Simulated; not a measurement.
# U2Se2Sb2, a composed functional: a self-consistent calculation at fixed positions

Program: an electronic-structure code (development build), plane waves with its own PAW datasets. The cell matches entry 9008343 of the Crystallography Open Database, at 1.019 times its volume per atom.

## Input

Lengths are in Å, energies in eV and positions fractional. Keys for the starting density, mixing and convergence are left out.

```yaml
crystal:
  lattice:
    - [4.199567, 0.0, 0.0]
    - [0.0, 4.199567, 0.0]
    - [0.0, 0.0, 8.736268]
  atoms:
    - { symbol: U, position: [0.0, 0.0, 0.0] }
    - { symbol: U, position: [0.5, 0.5, 0.0] }
    - { symbol: Se, position: [0.5, 0.0, 0.6315] }
    - { symbol: Se, position: [0.0, 0.5, 0.3685] }
    - { symbol: Sb, position: [0.5, 0.0, 0.2885] }
    - { symbol: Sb, position: [0.0, 0.5, 0.7115] }
kpoints:
  mp_grid: { grid: [3, 3, 1], shift: [0, 0, 0] }
magnetization:
  spin_polarized: false
scf:
  occupations: { method: fermi_dirac }
hamiltonian:
  pseudopotentials: { kind: paw }
  xc:
    exchange: hjs_pbesol
    correlation: pbesol
    exx: { coeff: 0.252, omega: 0.226 }
basis:
  ecutwfc: 420
```

## Result

The hybrid ran on the mesh above. Its free energy and density were then corrected to a 4×4×2 mesh, by adding the change that a PBEsol run showed between the two meshes.

- Free energy: -51645.1923 eV per cell, -8607.5320 eV per atom (its zero depends on the PAW datasets)
- Valence electrons: 90
- k-points at the start of the run: 3
- Spin: not polarised

Electrons near each atom are the smooth valence density's integral over a sphere (radii in Å: U 1.40, Se 1.40, Sb 1.40). The spheres may overlap, only waves up to 11 Å⁻¹ are summed, and the values aren't ionic charges.

| Atom | Electrons |
|---|---|
| U 1 | 11.09 |
| U 2 | 11.09 |
| Se 3 | 14.82 |
| Se 4 | 14.82 |
| Sb 5 | 12.97 |
| Sb 6 | 12.97 |

Long-wave Fourier components of the smooth valence density, as the integral over the cell of the density times exp(-iG·r), in electrons:

| h k l | d, Å | Re | Im |
|---|---|---|---|
| 0 0 1 | 8.736 | -2.46 | 0.00 |
| 0 0 2 | 4.368 | -4.51 | 0.00 |
| 0 1 1 | 3.785 | 0.00 | -2.07 |
| 0 1 -1 | 3.785 | 0.00 | 2.07 |
| 1 0 1 | 3.785 | 0.00 | 2.07 |
| 1 0 -1 | 3.785 | 0.00 | -2.07 |
| 0 1 2 | 3.027 | 0.00 | -13.5 |
| 0 1 -2 | 3.027 | 0.00 | 13.5 |
| 1 0 2 | 3.027 | 0.00 | 13.5 |
| 1 0 -2 | 3.027 | 0.00 | -13.5 |
| 1 1 0 | 2.970 | -28.8 | 0.00 |
| 1 -1 0 | 2.970 | -28.8 | 0.00 |
| 0 0 3 | 2.912 | 38.6 | 0.00 |
| 1 1 1 | 2.812 | 27.3 | 0.00 |

This state isn't known to be the ground state.
